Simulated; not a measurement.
# Co6B18V6, a composed functional: a self-consistent calculation at fixed positions

Program: an electronic-structure code (development build), plane waves with its own PAW datasets. The cell is a slab in vacuum. It was generated, and needn't be a real material.

## Input

Lengths are in Å, energies in eV and positions fractional. Keys for the starting density, mixing and convergence are left out.

```yaml
crystal:
  lattice:
    - [8.940651, 0.0, 0.0]
    - [0.534977, -2.94556, 0.0]
    - [0.0, 0.0, 21.448951]
  atoms:
    - { symbol: Co, position: [0.595771, 0.204431, 0.034554] }
    - { symbol: Co, position: [0.589568, 0.198323, 0.175699] }
    - { symbol: Co, position: [0.593683, 0.180711, 0.305102] }
    - { symbol: Co, position: [0.423636, 0.757083, 0.100281] }
    - { symbol: Co, position: [0.415695, 0.805874, 0.240361] }
    - { symbol: Co, position: [0.4198, 0.777261, 0.387698] }
    - { symbol: B, position: [0.68943, 0.644017, 0.03568] }
    - { symbol: B, position: [0.694605, 0.62827, 0.170586] }
    - { symbol: B, position: [0.690107, 0.651573, 0.312815] }
    - { symbol: B, position: [0.313823, 0.294269, 0.104497] }
    - { symbol: B, position: [0.322121, 0.330984, 0.244694] }
    - { symbol: B, position: [0.319073, 0.334243, 0.384929] }
    - { symbol: V, position: [0.148409, 0.911356, 0.039685] }
    - { symbol: V, position: [0.136484, 0.921564, 0.177387] }
    - { symbol: V, position: [0.144948, 0.897492, 0.312283] }
    - { symbol: V, position: [0.851693, 0.104729, 0.104245] }
    - { symbol: V, position: [0.858669, 0.027623, 0.243124] }
    - { symbol: V, position: [0.876667, 0.043697, 0.383783] }
    - { symbol: B, position: [0.346109, 0.309556, 0.0331] }
    - { symbol: B, position: [0.353266, 0.298961, 0.173016] }
    - { symbol: B, position: [0.354638, 0.309248, 0.316118] }
    - { symbol: B, position: [0.653779, 0.654533, 0.102239] }
    - { symbol: B, position: [0.657108, 0.683318, 0.242021] }
    - { symbol: B, position: [0.663758, 0.632881, 0.380698] }
    - { symbol: B, position: [0.962107, 0.492906, 0.030853] }
    - { symbol: B, position: [0.955774, 0.493502, 0.168942] }
    - { symbol: B, position: [0.953075, 0.49797, 0.310547] }
    - { symbol: B, position: [0.044775, 0.491821, 0.106652] }
    - { symbol: B, position: [0.045899, 0.460502, 0.243172] }
    - { symbol: B, position: [0.059773, 0.450179, 0.380669] }
kpoints:
  mp_grid: { grid: [2, 6, 1], shift: [0.5, 0.0, 0.0] }
magnetization:
  spin_polarized: false
scf:
  occupations: { method: fermi_dirac }
  lower_state_search: "off"
hamiltonian:
  pseudopotentials: { kind: paw }
  xc:
    exchange: { pbe: { weight: 1.0, kappa: 1.067, mu: 0.2526 } }
    correlation: pbe
basis:
  ecutwfc: 420
```

## Result

- Free energy: -51231.0190 eV per cell, -1707.7006 eV per atom (its zero depends on the PAW datasets)
- Energy extrapolated to zero smearing: -51230.7655 eV per cell
- Valence electrons: 234
- k-points at the start of the run: 6
- Spin: not polarised

Electrons near each atom are the smooth valence density's integral over a sphere (radii in Å: Co 1.39, B 1.15, V 1.40). The spheres may overlap, only waves up to 11 Å⁻¹ are summed, and the values aren't ionic charges.

| Atom | Electrons |
|---|---|
| Co 1 | 17.73 |
| Co 2 | 18.10 |
| Co 3 | 18.10 |
| Co 4 | 17.97 |
| Co 5 | 18.22 |
| Co 6 | 17.45 |
| B 7 | 4.05 |
| B 8 | 4.30 |
| B 9 | 4.47 |
| B 10 | 4.20 |
| B 11 | 4.44 |
| B 12 | 3.81 |
| V 13 | 12.40 |
| V 14 | 12.74 |
| V 15 | 12.66 |
| V 16 | 12.71 |
| V 17 | 12.75 |
| V 18 | 12.29 |
| B 19 | 3.05 |
| B 20 | 3.76 |
| B 21 | 3.67 |
| B 22 | 3.97 |
| B 23 | 3.83 |
| B 24 | 3.07 |
| B 25 | 2.75 |
| B 26 | 3.60 |
| B 27 | 3.45 |
| B 28 | 3.51 |
| B 29 | 3.48 |
| B 30 | 2.93 |

Long-wave Fourier components of the smooth valence density, as its integral over the cell times exp(-iG·r), in electrons:

| h k l | d, Å | Re | Im |
|---|---|---|---|
| 0 0 1 | 21.449 | 44.9 | -166 |
| 0 0 2 | 10.725 | -37.9 | -23.8 |
| 1 0 0 | 8.797 | -37.2 | 2.60 |
| 1 0 1 | 8.139 | -6.82 | 28.4 |
| 1 0 -1 | 8.139 | -10.7 | -23.5 |
| 0 0 3 | 7.150 | 26.4 | -28.6 |
| 1 0 2 | 6.801 | 7.10 | 4.33 |
| 1 0 -2 | 6.801 | 2.95 | -6.86 |
| 1 0 3 | 5.548 | -5.15 | 4.55 |
| 1 0 -3 | 5.548 | -1.77 | -4.42 |
| 0 0 4 | 5.362 | -14.5 | -30.2 |
| 1 0 4 | 4.579 | 0.87 | 6.18 |
| 1 0 -4 | 4.579 | -1.79 | -3.03 |
| 2 0 0 | 4.398 | 25.9 | -2.82 |

This state isn't known to be the ground state.
